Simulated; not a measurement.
# Tm2Ga2Sb4, PBE: a self-consistent calculation at fixed positions

Program: an electronic-structure code (development build), plane waves with its own PAW datasets. The cell is a known structure type with other elements put in, at an estimated volume. It was generated, and needn't be a real material.

## Input

Lengths are in Å, energies in eV and positions fractional. Keys for the starting density, mixing and convergence are left out.

```yaml
crystal:
  lattice:
    - [4.28013, 0.0, 0.0]
    - [2.140065, -10.973254, 0.0]
    - [0.0, 0.0, -4.303177]
  atoms:
    - { symbol: Tm, position: [0.13863, 0.72274, 0.75] }
    - { symbol: Tm, position: [0.86137, 0.27726, 0.25] }
    - { symbol: Ga, position: [0.1538, 0.0, 0.0] }
    - { symbol: Ga, position: [0.8462, 0.0, 0.5] }
    - { symbol: Sb, position: [0.40698, 0.18604, 0.75] }
    - { symbol: Sb, position: [0.59302, 0.81396, 0.25] }
    - { symbol: Sb, position: [0.75016, 0.49968, 0.75] }
    - { symbol: Sb, position: [0.24984, 0.50032, 0.25] }
kpoints:
  mp_grid: { grid: [4, 2, 4], shift: [0.0, 0.5, 0.5] }
magnetization:
  spin_polarized: false
scf:
  occupations: { method: fermi_dirac }
  lower_state_search: "off"
hamiltonian:
  pseudopotentials: { kind: paw }
  xc: pbe
basis:
  ecutwfc: 420
```

## Result

- Free energy: -59330.8292 eV per cell, -7416.3537 eV per atom (its zero depends on the PAW datasets)
- Energy extrapolated to zero smearing: -59330.4356 eV per cell
- Valence electrons: 132
- k-points at the start of the run: 8
- Spin: not polarised

Electrons near each atom are the smooth valence density's integral over a sphere (radii in Å: Tm 1.40, Ga 1.40, Sb 1.40). The spheres may overlap, only waves up to 11 Å⁻¹ are summed, and the values aren't ionic charges.

| Atom | Electrons |
|---|---|
| Tm 1 | 20.85 |
| Tm 2 | 20.85 |
| Ga 3 | 12.06 |
| Ga 4 | 12.06 |
| Sb 5 | 13.18 |
| Sb 6 | 13.18 |
| Sb 7 | 13.14 |
| Sb 8 | 13.14 |

Long-wave Fourier components of the smooth valence density, as its integral over the cell times exp(-iG·r), in electrons:

| h k l | d, Å | Re | Im |
|---|---|---|---|
| 0 1 0 | 10.973 | 0.19 | 0.00 |
| 0 2 0 | 5.487 | -7.34 | 0.00 |
| 1 0 0 | 4.201 | 17.1 | 0.00 |
| 1 1 0 | 4.201 | 17.1 | 0.00 |
| 0 1 1 | 4.006 | -15.6 | 0.00 |
| 0 1 -1 | 4.006 | 15.6 | 0.00 |
| 1 2 0 | 3.694 | -15.0 | 0.00 |
| 1 -1 0 | 3.694 | -15.0 | 0.00 |
| 0 3 0 | 3.658 | -2.50 | 0.00 |
| 0 2 1 | 3.386 | 25.2 | 0.00 |
| 0 2 -1 | 3.386 | -25.2 | 0.00 |
| 1 3 0 | 3.064 | 17.1 | 0.00 |
| 1 -2 0 | 3.064 | 17.1 | 0.00 |
| 1 0 1 | 3.006 | 16.1 | -14.9 |

This state isn't known to be the ground state.
